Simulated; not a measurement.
# VN, r2SCAN with spin-orbit coupling: a self-consistent calculation at fixed positions

Program: an electronic-structure code (development build), plane waves with its own PAW datasets. The cell is a known structure type with other elements put in, then strained and with its atoms displaced. It was generated, and needn't be a real material.

## Input

Lengths are in Å, energies in eV and positions fractional. Keys for the starting density, mixing and convergence are left out.

```yaml
crystal:
  lattice:
    - [0.018351, 2.084183, 2.058795]
    - [2.085151, -0.004104, 2.081251]
    - [2.058958, 2.080445, 0.022089]
  atoms:
    - { symbol: V, position: [0.989956, 0.009337, 0.025277], spin: 2, spin_axis: [0.3011, 0.33108, -0.89427] }
    - { symbol: "N", position: [0.527856, 0.523609, 0.488822] }
kpoints:
  mp_grid: { grid: [7, 7, 7], shift: [0.0, 0.0, 0.5] }
magnetization:
  noncollinear: true
  spin_orbit: true
scf:
  occupations: { method: fermi_dirac }
hamiltonian:
  pseudopotentials: { kind: paw_fr }
  xc: r2scan
basis:
  ecutwfc: 500
```

## Result

- Free energy: -3303.2564 eV per cell, -1651.6282 eV per atom (its zero depends on the PAW datasets)
- Energy extrapolated to zero smearing: -3303.2301 eV per cell
- Valence electrons: 18
- k-points at the start of the run: 343
- Spin: spinor wavefunctions
- Total spin moment of the cell: about (0.1, 0.1, -0.4) μB

Electrons near each atom are the smooth valence density's integral over a sphere (radii in Å: V 1.40, N 1.02). The spheres may overlap, only waves up to 11 Å⁻¹ are summed, and the values aren't ionic charges. The spin moments are the program's own, under a smooth weight round each atom that overlaps its neighbours', so an atom can show some of a neighbour's spin and they needn't add up to the total.

| Atom | Electrons | Spin moment (x, y, z), μB |
|---|---|---|
| V 1 | 13.03 | 0.11, 0.12, -0.32 |
| N 2 | 5.13 | 0.02, 0.02, -0.06 |

Long-wave Fourier components of the smooth valence density, as the integral over the cell of the density times exp(-iG·r), in electrons:

| h k l | d, Å | Re | Im |
|---|---|---|---|
| 0 1 0 | 2.409 | 4.19 | 0.01 |
| 1 1 1 | 2.403 | 4.17 | -0.36 |
| 1 0 0 | 2.374 | 4.15 | 0.93 |
| 0 0 1 | 2.368 | 4.03 | -1.29 |
| 1 0 1 | 2.084 | 8.18 | -0.81 |
| 0 1 1 | 2.062 | 7.96 | -1.44 |
| 1 1 0 | 2.059 | 7.97 | -0.67 |
| 1 2 1 | 1.473 | 4.41 | -1.15 |
| 1 -1 0 | 1.469 | 4.53 | 0.40 |
| 0 1 -1 | 1.465 | 4.48 | 0.13 |
| 2 1 1 | 1.465 | 4.41 | -0.74 |
| 1 1 2 | 1.463 | 4.33 | -1.26 |
| 1 0 -1 | 1.442 | 4.24 | 0.51 |
| 1 -1 1 | 1.258 | 2.00 | -0.12 |

This state isn't known to be the ground state.
